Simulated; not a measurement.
# Sm4P8, a composed functional +U: a self-consistent calculation at fixed positions

Program: an electronic-structure code (development build), plane waves with its own PAW datasets. The cell is a known structure type with other elements put in, at an estimated volume. It was generated, and needn't be a real material.

## Input

Lengths are in Å, energies in eV and positions fractional. Keys for the starting density, mixing and convergence are left out.

```yaml
crystal:
  lattice:
    - [6.181678, 0.0, 0.0]
    - [0.0, 6.181678, 0.0]
    - [0.0, 0.0, 6.181678]
  atoms:
    - { symbol: Sm, position: [0.0, 0.0, 0.0] }
    - { symbol: Sm, position: [0.5, 0.0, 0.5] }
    - { symbol: Sm, position: [0.5, 0.5, 0.0] }
    - { symbol: Sm, position: [0.0, 0.5, 0.5] }
    - { symbol: P, position: [0.394, 0.394, 0.394] }
    - { symbol: P, position: [0.106, 0.606, 0.894] }
    - { symbol: P, position: [0.894, 0.106, 0.606] }
    - { symbol: P, position: [0.606, 0.894, 0.106] }
    - { symbol: P, position: [0.606, 0.606, 0.606] }
    - { symbol: P, position: [0.894, 0.394, 0.106] }
    - { symbol: P, position: [0.106, 0.894, 0.394] }
    - { symbol: P, position: [0.394, 0.106, 0.894] }
kpoints:
  mp_grid: { grid: [3, 3, 3], shift: [0.5, 0.5, 0.5] }
magnetization:
  spin_polarized: false
scf:
  occupations: { method: fermi_dirac }
hamiltonian:
  pseudopotentials: { kind: paw }
  xc: { exchange: { slater: 0.53, pbe: 0.47 }, correlation: pbesol }
  hubbard:
    projectors: all-electron-ortho-atomic
    sites: [{ species: Sm, l: f, u_eff: 5.03 }]
basis:
  ecutwfc: 420
```

## Result

- Free energy: -38310.0654 eV per cell, -3192.5054 eV per atom (its zero depends on the PAW datasets)
- Energy extrapolated to zero smearing: -38309.9100 eV per cell
- Valence electrons: 104
- k-points at the start of the run: 14 (the crystal's symmetry wasn't imposed)
- Spin: not polarised

Electrons near each atom are the smooth valence density's integral over a sphere (radii in Å: Sm 1.40, P 1.39). The spheres may overlap, only waves up to 11 Å⁻¹ are summed, and the values aren't ionic charges.

| Atom | Electrons |
|---|---|
| Sm 1 | 14.13 |
| Sm 2 | 14.13 |
| Sm 3 | 14.13 |
| Sm 4 | 14.13 |
| P 5 | 4.67 |
| P 6 | 4.67 |
| P 7 | 4.66 |
| P 8 | 4.66 |
| P 9 | 4.67 |
| P 10 | 4.67 |
| P 11 | 4.66 |
| P 12 | 4.66 |

Eigenvalues of the Hubbard occupation matrices (for one spin):

- Sm 1 4f: 0.01 0.01 0.01 0.02 0.85 0.92 0.98
- Sm 2 4f: 0.01 0.01 0.01 0.02 0.85 0.91 0.99
- Sm 3 4f: 0.01 0.01 0.01 0.02 0.83 0.92 0.99
- Sm 4 4f: 0.01 0.01 0.01 0.02 0.84 0.91 0.99

Long-wave Fourier components of the smooth valence density, as its integral over the cell times exp(-iG·r), in electrons:

| h k l | d, Å | Re | Im |
|---|---|---|---|
| 0 1 1 | 4.371 | -0.04 | 0.00 |
| 0 1 -1 | 4.371 | 0.04 | 0.00 |
| 1 0 1 | 4.371 | -0.03 | 0.00 |
| 1 0 -1 | 4.371 | 0.02 | 0.00 |
| 1 1 1 | 3.569 | 31.2 | 0.00 |
| 1 1 -1 | 3.569 | 31.2 | 0.00 |
| 1 -1 1 | 3.569 | 31.1 | 0.00 |
| 1 -1 -1 | 3.569 | 31.1 | 0.00 |
| 0 0 2 | 3.091 | 39.2 | 0.00 |
| 0 2 0 | 3.091 | 39.3 | 0.00 |
| 2 0 0 | 3.091 | 39.3 | 0.00 |
| 0 1 2 | 2.764 | -0.08 | 0.00 |
| 0 2 1 | 2.764 | 7.00 | 0.00 |
| 0 2 -1 | 2.764 | -7.03 | 0.00 |

This state isn't known to be the ground state.
